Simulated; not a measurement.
# Se4Rh2IrSi2LuPt2, PBE: a self-consistent calculation at fixed positions

Program: an electronic-structure code (development build), plane waves with its own PAW datasets. The cell is a stack of two films. It was generated, and needn't be a real material.

## Input

Lengths are in Å, energies in eV and positions fractional. Keys for the starting density, mixing and convergence are left out.

```yaml
crystal:
  lattice:
    - [3.932052, 0.007366, -0.009384]
    - [-0.009882, -5.281093, 0.002435]
    - [-0.0262, -0.005068, 10.97049]
  atoms:
    - { symbol: Se, position: [0.640264, 0.269854, 0.211983] }
    - { symbol: Se, position: [0.995854, 0.48924, 0.482112] }
    - { symbol: Se, position: [0.034102, 0.788637, 0.210328] }
    - { symbol: Se, position: [0.500898, 0.970756, 0.485415] }
    - { symbol: Rh, position: [0.076226, 0.158074, 0.334418] }
    - { symbol: Rh, position: [0.565911, 0.659732, 0.351227] }
    - { symbol: Ir, position: [0.564258, 0.622118, 0.065457] }
    - { symbol: Si, position: [0.958601, 0.304171, 0.947463] }
    - { symbol: Si, position: [0.975213, 0.270337, 0.74495] }
    - { symbol: Lu, position: [0.441551, 0.842368, 0.834523] }
    - { symbol: Pt, position: [0.427458, 0.29431, 0.673397] }
    - { symbol: Pt, position: [0.916021, 0.86145, 0.65048] }
kpoints:
  mp_grid: { grid: [5, 4, 2], shift: [0.0, 0.5, 0.0] }
magnetization:
  spin_polarized: false
scf:
  occupations: { method: gaussian, width: 0.2162 }
  lower_state_search: "off"
hamiltonian:
  pseudopotentials: { kind: paw }
  xc: pbe
basis:
  ecutwfc: 420
```

## Result

- Free energy: -87665.2009 eV per cell, -7305.4334 eV per atom (its zero depends on the PAW datasets)
- Energy extrapolated to zero smearing: -87665.1018 eV per cell
- Valence electrons: 184
- k-points at the start of the run: 20
- Spin: not polarised

Electrons near each atom are the smooth valence density's integral over a sphere (radii in Å: Se 1.40, Rh 1.40, Ir 1.40, Si 1.40, Lu 1.40, Pt 1.40). The spheres may overlap, only waves up to 11 Å⁻¹ are summed, and the values aren't ionic charges.

| Atom | Electrons |
|---|---|
| Se 1 | 15.28 |
| Se 2 | 15.16 |
| Se 3 | 15.17 |
| Se 4 | 15.36 |
| Rh 5 | 16.55 |
| Rh 6 | 16.55 |
| Ir 7 | 15.83 |
| Si 8 | 3.11 |
| Si 9 | 4.92 |
| Lu 10 | 22.84 |
| Pt 11 | 17.44 |
| Pt 12 | 17.11 |

Long-wave Fourier components of the smooth valence density, as its integral over the cell times exp(-iG·r), in electrons:

| h k l | d, Å | Re | Im |
|---|---|---|---|
| 0 0 1 | 10.970 | -28.9 | -12.0 |
| 0 0 2 | 5.485 | -23.8 | 2.20 |
| 0 1 0 | 5.281 | 7.55 | 21.1 |
| 0 1 1 | 4.760 | -12.1 | 28.4 |
| 0 1 -1 | 4.757 | -0.70 | -2.70 |
| 1 0 0 | 3.932 | -22.4 | 6.03 |
| 0 1 2 | 3.806 | -23.6 | 14.6 |
| 0 1 -2 | 3.803 | -5.73 | -2.19 |
| 1 0 -1 | 3.707 | -29.3 | 15.8 |
| 1 0 1 | 3.696 | -3.46 | -13.4 |
| 0 0 3 | 3.657 | -4.50 | -2.70 |
| 1 0 -2 | 3.203 | -14.0 | 13.3 |
| 1 0 2 | 3.188 | 11.2 | -7.21 |
| 1 -1 0 | 3.159 | 2.42 | -1.10 |

This state isn't known to be the ground state.
